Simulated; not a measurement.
# Rb4CdAs2, RPBE: a self-consistent calculation at fixed positions

Program: an electronic-structure code (development build), plane waves with its own PAW datasets. The cell is a known structure type with other elements put in, at an estimated volume. It was generated, and needn't be a real material.

## Input

Lengths are in Å, energies in eV and positions fractional. Keys for the starting density, mixing and convergence are left out.

```yaml
crystal:
  lattice:
    - [6.073777, 0.0, 0.0]
    - [3.036466, 5.260776, 0.0]
    - [3.036751, 1.753592, 9.454827]
  atoms:
    - { symbol: Rb, position: [0.7912, 0.7912, 0.6264] }
    - { symbol: Rb, position: [0.2088, 0.2088, 0.3736] }
    - { symbol: Rb, position: [0.61521, 0.61521, 0.15437] }
    - { symbol: Rb, position: [0.38479, 0.38479, 0.84563] }
    - { symbol: Cd, position: [0.0, 0.0, 0.0] }
    - { symbol: As, position: [0.91465, 0.91465, 0.25605] }
    - { symbol: As, position: [0.08535, 0.08535, 0.74395] }
kpoints:
  mp_grid: { grid: [4, 4, 2], shift: [0.5, 0.5, 0.0] }
magnetization:
  spin_polarized: false
scf:
  occupations: { method: fermi_dirac, width: 0.0379 }
  lower_state_search: "off"
hamiltonian:
  pseudopotentials: { kind: paw }
  xc: rpbe
basis:
  ecutwfc: 420
```

## Result

- Free energy: -31085.8525 eV per cell, -4440.8361 eV per atom (its zero depends on the PAW datasets)
- Energy extrapolated to zero smearing: -31085.8525 eV per cell
- Valence electrons: 86
- k-points at the start of the run: 16
- Spin: not polarised

Electrons near each atom are the smooth valence density's integral over a sphere (radii in Å: Rb 1.40, Cd 1.40, As 1.40). The spheres may overlap, only waves up to 11 Å⁻¹ are summed, and the values aren't ionic charges.

| Atom | Electrons |
|---|---|
| Rb 1 | 7.47 |
| Rb 2 | 7.47 |
| Rb 3 | 7.47 |
| Rb 4 | 7.47 |
| Cd 5 | 18.93 |
| As 6 | 14.03 |
| As 7 | 14.03 |

Long-wave Fourier components of the smooth valence density, as the integral over the cell of the density times exp(-iG·r), in electrons:

| h k l | d, Å | Re | Im |
|---|---|---|---|
| 0 0 1 | 9.455 | 15.8 | 0.00 |
| 0 1 0 | 5.173 | 33.5 | 0.00 |
| 1 0 0 | 5.172 | 33.5 | 0.00 |
| 1 1 1 | 5.172 | 33.5 | 0.00 |
| 0 1 1 | 4.932 | 19.8 | 0.00 |
| 1 0 1 | 4.932 | 19.8 | 0.00 |
| 1 1 0 | 4.932 | 19.8 | 0.00 |
| 0 0 2 | 4.727 | -13.9 | 0.00 |
| 0 1 -1 | 4.225 | -2.62 | 0.00 |
| 1 0 -1 | 4.225 | -2.62 | 0.00 |
| 1 1 2 | 4.225 | -2.62 | 0.00 |
| 0 1 2 | 3.857 | 14.6 | 0.00 |
| 1 0 2 | 3.857 | 14.6 | 0.00 |
| 1 1 -1 | 3.857 | 14.6 | 0.00 |

This state isn't known to be the ground state.
